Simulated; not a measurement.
# W4La2, r2SCAN: a self-consistent calculation at fixed positions

Program: an electronic-structure code (development build), plane waves with its own PAW datasets. The cell is a known structure type with other elements put in, at an estimated volume. It was generated, and needn't be a real material.

## Input

Lengths are in Å, energies in eV and positions fractional. Keys for the starting density, mixing and convergence are left out.

```yaml
crystal:
  lattice:
    - [0.0, 3.989605, 3.989605]
    - [3.989605, 0.0, 3.989605]
    - [3.989605, 3.989605, 0.0]
  atoms:
    - { symbol: W, position: [0.625, 0.625, 0.625] }
    - { symbol: W, position: [0.125, 0.625, 0.625] }
    - { symbol: W, position: [0.625, 0.625, 0.125] }
    - { symbol: W, position: [0.625, 0.125, 0.625] }
    - { symbol: La, position: [0.0, 0.0, 0.0] }
    - { symbol: La, position: [0.25, 0.25, 0.25] }
kpoints:
  mp_grid: { grid: [4, 4, 4], shift: [0.0, 0.0, 0.0] }
magnetization:
  spin_polarized: false
scf:
  occupations: { method: fermi_dirac }
  lower_state_search: "off"
hamiltonian:
  pseudopotentials: { kind: paw }
  xc: r2scan
basis:
  ecutwfc: 500
```

## Result

- Free energy: -54115.7585 eV per cell, -9019.2931 eV per atom (its zero depends on the PAW datasets)
- Energy extrapolated to zero smearing: -54115.6838 eV per cell
- Valence electrons: 78
- k-points at the start of the run: 8
- Spin: not polarised

Electrons near each atom are the smooth valence density's integral over a sphere (radii in Å: W 1.40, La 1.40). The spheres may overlap, only waves up to 11 Å⁻¹ are summed, and the values aren't ionic charges.

| Atom | Electrons |
|---|---|
| W 1 | 12.46 |
| W 2 | 12.46 |
| W 3 | 12.46 |
| W 4 | 12.46 |
| La 5 | 8.39 |
| La 6 | 8.39 |

Long-wave Fourier components of the smooth valence density, as its integral over the cell times exp(-iG·r), in electrons:

| h k l | d, Å | Re | Im |
|---|---|---|---|
| 0 1 0 | 4.607 | -7.91 | 7.91 |
| 1 0 0 | 4.607 | -7.91 | 7.91 |
| 1 1 1 | 4.607 | -7.91 | -7.91 |
| 0 0 1 | 4.607 | -7.91 | 7.91 |
| 1 -1 0 | 2.821 | 7.12 | 0.00 |
| 1 2 1 | 2.821 | 7.12 | 0.00 |
| 2 1 1 | 2.821 | 7.12 | 0.00 |
| 0 1 -1 | 2.821 | 7.12 | 0.00 |
| 1 0 -1 | 2.821 | 7.12 | 0.00 |
| 1 1 2 | 2.821 | 7.12 | 0.00 |
| 0 2 1 | 2.406 | 10.1 | 10.1 |
| 1 2 0 | 2.406 | 10.1 | 10.1 |
| 1 -1 1 | 2.406 | 10.1 | -10.1 |
| 1 -1 -1 | 2.406 | 10.1 | 10.1 |

This state isn't known to be the ground state.
